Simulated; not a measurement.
# La2TeB2, r2SCAN: a self-consistent calculation at fixed positions

Program: an electronic-structure code (development build), plane waves with its own PAW datasets. The cell is a known structure type with other elements put in, at an estimated volume. It was generated, and needn't be a real material.

## Input

Lengths are in Å, energies in eV and positions fractional. Keys for the starting density, mixing and convergence are left out.

```yaml
crystal:
  lattice:
    - [-3.135638, 3.135638, 3.136332]
    - [3.135638, -3.135638, 3.136332]
    - [3.135638, 3.135638, -3.136332]
  atoms:
    - { symbol: La, position: [0.75, 0.25, 0.5] }
    - { symbol: La, position: [0.25, 0.75, 0.5] }
    - { symbol: Te, position: [0.5, 0.5, 0.0] }
    - { symbol: B, position: [0.89724, 0.89724, 0.0] }
    - { symbol: B, position: [0.10276, 0.10276, 0.0] }
kpoints:
  mp_grid: { grid: [4, 4, 4], shift: [0.0, 0.0, 0.0] }
magnetization:
  spin_polarized: false
scf:
  occupations: { method: fermi_dirac, width: 0.0805 }
  lower_state_search: "off"
hamiltonian:
  pseudopotentials: { kind: paw }
  xc: r2scan
basis:
  ecutwfc: 500
```

## Result

- Free energy: -19835.8323 eV per cell, -3967.1665 eV per atom (its zero depends on the PAW datasets)
- Energy extrapolated to zero smearing: -19835.8064 eV per cell
- Valence electrons: 44
- k-points at the start of the run: 13
- Spin: not polarised

Electrons near each atom are the smooth valence density's integral over a sphere (radii in Å: La 1.40, Te 1.40, B 1.15). The spheres may overlap, only waves up to 11 Å⁻¹ are summed, and the values aren't ionic charges.

| Atom | Electrons |
|---|---|
| La 1 | 8.27 |
| La 2 | 8.27 |
| Te 3 | 14.15 |
| B 4 | 3.20 |
| B 5 | 3.20 |

Long-wave Fourier components of the smooth valence density, as its integral over the cell times exp(-iG·r), in electrons:

| h k l | d, Å | Re | Im |
|---|---|---|---|
| 0 1 0 | 4.435 | -8.64 | 0.00 |
| 0 1 -1 | 4.435 | -8.64 | 0.00 |
| 1 0 0 | 4.435 | -8.64 | 0.00 |
| 1 0 -1 | 4.435 | -8.64 | 0.00 |
| 0 0 1 | 4.434 | 3.37 | 0.00 |
| 1 -1 0 | 4.434 | 3.37 | 0.00 |
| 1 1 -1 | 3.136 | 2.78 | 0.00 |
| 1 -1 1 | 3.136 | 21.5 | 0.00 |
| 1 -1 -1 | 3.136 | 21.5 | 0.00 |
| 0 2 -1 | 2.561 | 14.4 | 0.00 |
| 1 1 0 | 2.561 | 14.4 | 0.00 |
| 1 1 -2 | 2.561 | 14.4 | 0.00 |
| 2 0 -1 | 2.561 | 14.4 | 0.00 |
| 0 1 1 | 2.560 | -6.27 | 0.00 |

This state isn't known to be the ground state.
